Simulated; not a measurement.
# Ba4Sb4Zn2, PBE: a self-consistent calculation at fixed positions

Program: an electronic-structure code (development build), plane waves with its own PAW datasets. The cell matches entry 4315626 of the Crystallography Open Database, at 0.973 times its volume per atom.

## Input

Lengths are in Å, energies in eV and positions fractional. Keys for the starting density, mixing and convergence are left out.

```yaml
crystal:
  lattice:
    - [0.0, 0.0, 6.896627]
    - [7.002459, -3.563361, 3.448313]
    - [7.002459, 3.563361, -3.448313]
  atoms:
    - { symbol: Ba, position: [0.29777, 0.06494, 0.66048] }
    - { symbol: Ba, position: [0.70223, 0.93506, 0.33952] }
    - { symbol: Ba, position: [0.20223, 0.66048, 0.06494] }
    - { symbol: Ba, position: [0.79777, 0.33952, 0.93506] }
    - { symbol: Sb, position: [0.29336, 0.81765, 0.40437] }
    - { symbol: Sb, position: [0.70664, 0.18235, 0.59563] }
    - { symbol: Sb, position: [0.20664, 0.40437, 0.81765] }
    - { symbol: Sb, position: [0.79336, 0.59563, 0.18235] }
    - { symbol: Zn, position: [0.25, 0.5, 0.5] }
    - { symbol: Zn, position: [0.75, 0.5, 0.5] }
kpoints:
  mp_grid: { grid: [4, 3, 3], shift: [0.0, 0.5, 0.5] }
magnetization:
  spin_polarized: false
scf:
  occupations: { method: fermi_dirac }
  lower_state_search: "off"
hamiltonian:
  pseudopotentials: { kind: paw }
  xc: pbe
basis:
  ecutwfc: 420
```

## Result

- Free energy: -56383.0154 eV per cell, -5638.3015 eV per atom (its zero depends on the PAW datasets)
- Energy extrapolated to zero smearing: -56383.0028 eV per cell
- Valence electrons: 124
- k-points at the start of the run: 14
- Spin: not polarised

Electrons near each atom are the smooth valence density's integral over a sphere (radii in Å: Ba 1.40, Sb 1.40, Zn 1.40). The spheres may overlap, only waves up to 11 Å⁻¹ are summed, and the values aren't ionic charges.

| Atom | Electrons |
|---|---|
| Ba 1 | 7.37 |
| Ba 2 | 7.37 |
| Ba 3 | 7.37 |
| Ba 4 | 7.37 |
| Sb 5 | 13.22 |
| Sb 6 | 13.22 |
| Sb 7 | 13.22 |
| Sb 8 | 13.22 |
| Zn 9 | 11.25 |
| Zn 10 | 11.25 |

Long-wave Fourier components of the smooth valence density, as its integral over the cell times exp(-iG·r), in electrons:

| h k l | d, Å | Re | Im |
|---|---|---|---|
| 0 1 1 | 7.003 | 26.8 | 0.00 |
| 0 0 1 | 6.352 | -26.9 | 0.00 |
| 0 1 0 | 6.352 | -26.9 | 0.00 |
| 1 0 -2 | 4.045 | -22.1 | 0.00 |
| 1 1 1 | 4.045 | -22.1 | 0.00 |
| 1 2 0 | 4.045 | 22.1 | 0.00 |
| 1 -1 -1 | 4.045 | 22.1 | 0.00 |
| 0 2 1 | 3.905 | -18.1 | 0.00 |
| 0 1 2 | 3.905 | -18.1 | 0.00 |
| 0 1 -1 | 3.563 | -31.4 | 0.00 |
| 0 2 2 | 3.501 | -36.3 | 0.00 |
| 2 1 -1 | 3.448 | 39.0 | 0.00 |
| 0 0 2 | 3.176 | 13.6 | 0.00 |
| 0 2 0 | 3.176 | 13.6 | 0.00 |

This state isn't known to be the ground state.
